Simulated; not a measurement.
# Os2Sb4, revPBE: a self-consistent calculation at fixed positions

Program: an electronic-structure code (development build), plane waves with its own PAW datasets. The cell is a known structure type with other elements put in, at an estimated volume. It was generated, and needn't be a real material.

## Input

Lengths are in Å, energies in eV and positions fractional. Keys for the starting density, mixing and convergence are left out.

```yaml
crystal:
  lattice:
    - [5.21004469, 0.0, 0.0]
    - [0.0, 6.35061853, 0.0]
    - [0.0, 0.0, 3.86085979]
  atoms:
    - { symbol: Os, position: [0.0, 0.0, 0.0] }
    - { symbol: Os, position: [0.5, 0.5, 0.5] }
    - { symbol: Sb, position: [0.2189, 0.3593, 0.0] }
    - { symbol: Sb, position: [0.7811, 0.6407, 0.0] }
    - { symbol: Sb, position: [0.7189, 0.1407, 0.5] }
    - { symbol: Sb, position: [0.2811, 0.8593, 0.5] }
kpoints:
  mp_grid: { grid: [4, 3, 5], shift: [0.5, 0.0, 0.0] }
magnetization:
  spin_polarized: false
scf:
  occupations: { method: methfessel_paxton, width: 0.0765 }
  lower_state_search: "off"
hamiltonian:
  pseudopotentials: { kind: paw }
  xc: revpbe
basis:
  ecutwfc: 420
```

## Result

- Free energy: -48748.4275 eV per cell, -8124.7379 eV per atom (its zero depends on the PAW datasets)
- Energy extrapolated to zero smearing: -48748.4282 eV per cell
- Valence electrons: 92
- k-points at the start of the run: 12
- Spin: not polarised

Electrons near each atom are the smooth valence density's integral over a sphere (radii in Å: Os 1.40, Sb 1.40). The spheres may overlap, only waves up to 11 Å⁻¹ are summed, and the values aren't ionic charges.

| Atom | Electrons |
|---|---|
| Os 1 | 15.26 |
| Os 2 | 15.26 |
| Sb 3 | 13.34 |
| Sb 4 | 13.34 |
| Sb 5 | 13.34 |
| Sb 6 | 13.34 |

Long-wave Fourier components of the smooth valence density, as its integral over the cell times exp(-iG·r), in electrons:

| h k l | d, Å | Re | Im |
|---|---|---|---|
| 1 1 0 | 4.028 | 17.9 | 0.00 |
| 1 -1 0 | 4.028 | 17.9 | 0.00 |
| 0 1 1 | 3.299 | -4.12 | 0.00 |
| 0 1 -1 | 3.299 | -4.12 | 0.00 |
| 0 2 0 | 3.175 | 12.1 | 0.00 |
| 1 0 1 | 3.102 | 26.0 | 0.00 |
| 1 0 -1 | 3.102 | 26.0 | 0.00 |
| 1 1 1 | 2.787 | -25.1 | 0.00 |
| 1 1 -1 | 2.787 | -25.1 | 0.00 |
| 1 -1 1 | 2.787 | 25.1 | 0.00 |
| 1 -1 -1 | 2.787 | 25.1 | 0.00 |
| 1 2 0 | 2.711 | 31.1 | 0.00 |
| 1 -2 0 | 2.711 | -31.1 | 0.00 |
| 2 0 0 | 2.605 | -13.5 | 0.00 |

This state isn't known to be the ground state.
